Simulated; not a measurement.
# SmAgO2, a composed functional: a self-consistent calculation at fixed positions

Program: an electronic-structure code (development build), plane waves with its own PAW datasets. The cell is a known structure type with other elements put in, at an estimated volume. It was generated, and needn't be a real material.

## Input

Lengths are in Å, energies in eV and positions fractional. Keys for the starting density, mixing and convergence are left out.

```yaml
crystal:
  lattice:
    - [3.32830538, 0.0, 0.0]
    - [-1.66415218, 2.88239809, 0.0]
    - [0.0, -1.92159502, 6.93443725]
  atoms:
    - { symbol: Sm, position: [0.5, 0.0, 0.5], spin: 5.0 }
    - { symbol: Ag, position: [0.0, 0.0, 0.0] }
    - { symbol: O, position: [0.1155, 0.231, 0.3465] }
    - { symbol: O, position: [0.8845, 0.769, 0.6535] }
kpoints:
  mp_grid: { grid: [4, 4, 2], shift: [0, 0, 0] }
magnetization:
  spin_polarized: true
scf:
  occupations: { method: fermi_dirac }
hamiltonian:
  pseudopotentials: { kind: paw }
  xc:
    exchange: pbe
    correlation: pbe
    exx: { coeff: 0.191, omega: 0.131 }
basis:
  ecutwfc: 420
```

## Result

The hybrid ran on the mesh above. Its free energy and density were then corrected to a 6×6×3 mesh, by adding the change that a PBE run showed between the two meshes.

- Free energy: -16975.4638 eV per cell, -4243.8660 eV per atom (its zero depends on the PAW datasets)
- Valence electrons: 47
- k-points at the start of the run: 14
- Spin: collinear
- Total spin moment of the cell: about 5.0 μB

Electrons near each atom are the smooth valence density's integral over a sphere (radii in Å: Sm 1.40, Ag 1.40, O 0.95). The spheres may overlap, only waves up to 11 Å⁻¹ are summed, and the values aren't ionic charges. The spin moments are the program's own, from other spheres that don't overlap.

| Atom | Electrons | Spin moment, μB |
|---|---|---|
| Sm 1 | 14.14 | 4.81 |
| Ag 2 | 17.79 | 0.01 |
| O 3 | 5.76 | -0.03 |
| O 4 | 5.76 | -0.03 |

Long-wave Fourier components of the smooth valence density, as its integral over the cell times exp(-iG·r), in electrons:

| h k l | d, Å | Re | Im |
|---|---|---|---|
| 0 0 1 | 6.934 | -3.12 | 0.00 |
| 0 0 2 | 3.467 | 20.2 | 0.00 |
| 1 -1 0 | 2.855 | 10.5 | 0.00 |
| 0 1 -1 | 2.855 | 10.5 | 0.00 |
| 1 0 0 | 2.855 | 10.5 | 0.00 |
| 1 0 -1 | 2.778 | 21.0 | 0.00 |
| 1 -1 1 | 2.778 | 21.0 | 0.00 |
| 0 1 0 | 2.778 | 21.0 | 0.00 |
| 1 0 1 | 2.521 | 10.5 | 0.00 |
| 1 -1 -1 | 2.521 | 10.5 | 0.00 |
| 0 1 -2 | 2.521 | 10.5 | 0.00 |
| 1 -1 2 | 2.369 | -2.92 | 0.00 |
| 1 0 -2 | 2.369 | -2.92 | 0.00 |
| 0 1 1 | 2.369 | -2.92 | 0.00 |

This state isn't known to be the ground state. An open f shell has many self-consistent states, and a run often ends in a higher one.
